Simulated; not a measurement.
# NbIr3GaMn3N, PBE: a self-consistent calculation at fixed positions

Program: an electronic-structure code (development build), plane waves with its own PAW datasets. The cell is a stack of two films. It was generated, and needn't be a real material.

## Input

Lengths are in Å, energies in eV and positions fractional. Keys for the starting density, mixing and convergence are left out.

```yaml
crystal:
  lattice:
    - [3.875216, -0.057494, -0.064488]
    - [-0.057494, 3.997146, 0.036206]
    - [-0.144092, 0.080898, 8.692111]
  atoms:
    - { symbol: Nb, position: [0.942113, 0.097954, 0.107907] }
    - { symbol: Ir, position: [0.371104, 0.606843, 0.126608] }
    - { symbol: Ir, position: [0.897591, 0.550203, 0.321403] }
    - { symbol: Ir, position: [0.397692, 0.088344, 0.332757] }
    - { symbol: Ga, position: [0.266057, 0.646915, 0.830524] }
    - { symbol: Mn, position: [0.807772, 0.624479, 0.612286] }
    - { symbol: Mn, position: [0.784104, 0.143476, 0.825787] }
    - { symbol: Mn, position: [0.243265, 0.126821, 0.621494] }
    - { symbol: "N", position: [0.797547, 0.163041, 0.620933] }
kpoints:
  mp_grid: { grid: [5, 5, 2], shift: [0.5, 0.5, 0.5] }
magnetization:
  spin_polarized: false
scf:
  occupations: { method: fermi_dirac }
  lower_state_search: "off"
hamiltonian:
  pseudopotentials: { kind: paw }
  xc: pbe
basis:
  ecutwfc: 420
```

## Result

- Free energy: -56219.4516 eV per cell, -6246.6057 eV per atom (its zero depends on the PAW datasets)
- Energy extrapolated to zero smearing: -56219.2464 eV per cell
- Valence electrons: 127
- k-points at the start of the run: 25
- Spin: not polarised

Electrons near each atom are the smooth valence density's integral over a sphere (radii in Å: Nb 1.40, Ir 1.40, Ga 1.40, Mn 1.40, N 1.02). The spheres may overlap, only waves up to 11 Å⁻¹ are summed, and the values aren't ionic charges.

| Atom | Electrons |
|---|---|
| Nb 1 | 11.54 |
| Ir 2 | 16.22 |
| Ir 3 | 16.10 |
| Ir 4 | 16.02 |
| Ga 5 | 12.12 |
| Mn 6 | 14.93 |
| Mn 7 | 14.99 |
| Mn 8 | 15.21 |
| N 9 | 5.21 |

Long-wave Fourier components of the smooth valence density, as its integral over the cell times exp(-iG·r), in electrons:

| h k l | d, Å | Re | Im |
|---|---|---|---|
| 0 0 1 | 8.688 | -6.49 | -1.02 |
| 0 0 2 | 4.344 | -23.1 | -10.2 |
| 0 1 0 | 3.995 | -0.71 | -4.66 |
| 1 0 0 | 3.872 | 7.09 | -1.52 |
| 0 1 1 | 3.654 | 1.89 | 11.2 |
| 0 1 -1 | 3.606 | -5.83 | -1.66 |
| 1 0 -1 | 3.581 | 3.97 | -11.0 |
| 1 0 1 | 3.495 | -9.41 | 0.38 |
| 0 1 2 | 2.967 | 3.15 | 2.66 |
| 1 0 -2 | 2.939 | 2.97 | 4.01 |
| 0 1 -2 | 2.915 | -0.70 | 0.23 |
| 0 0 3 | 2.896 | 4.08 | 6.78 |
| 1 0 2 | 2.845 | -2.17 | -3.87 |
| 1 -1 0 | 2.821 | -7.73 | -1.56 |

This state isn't known to be the ground state.
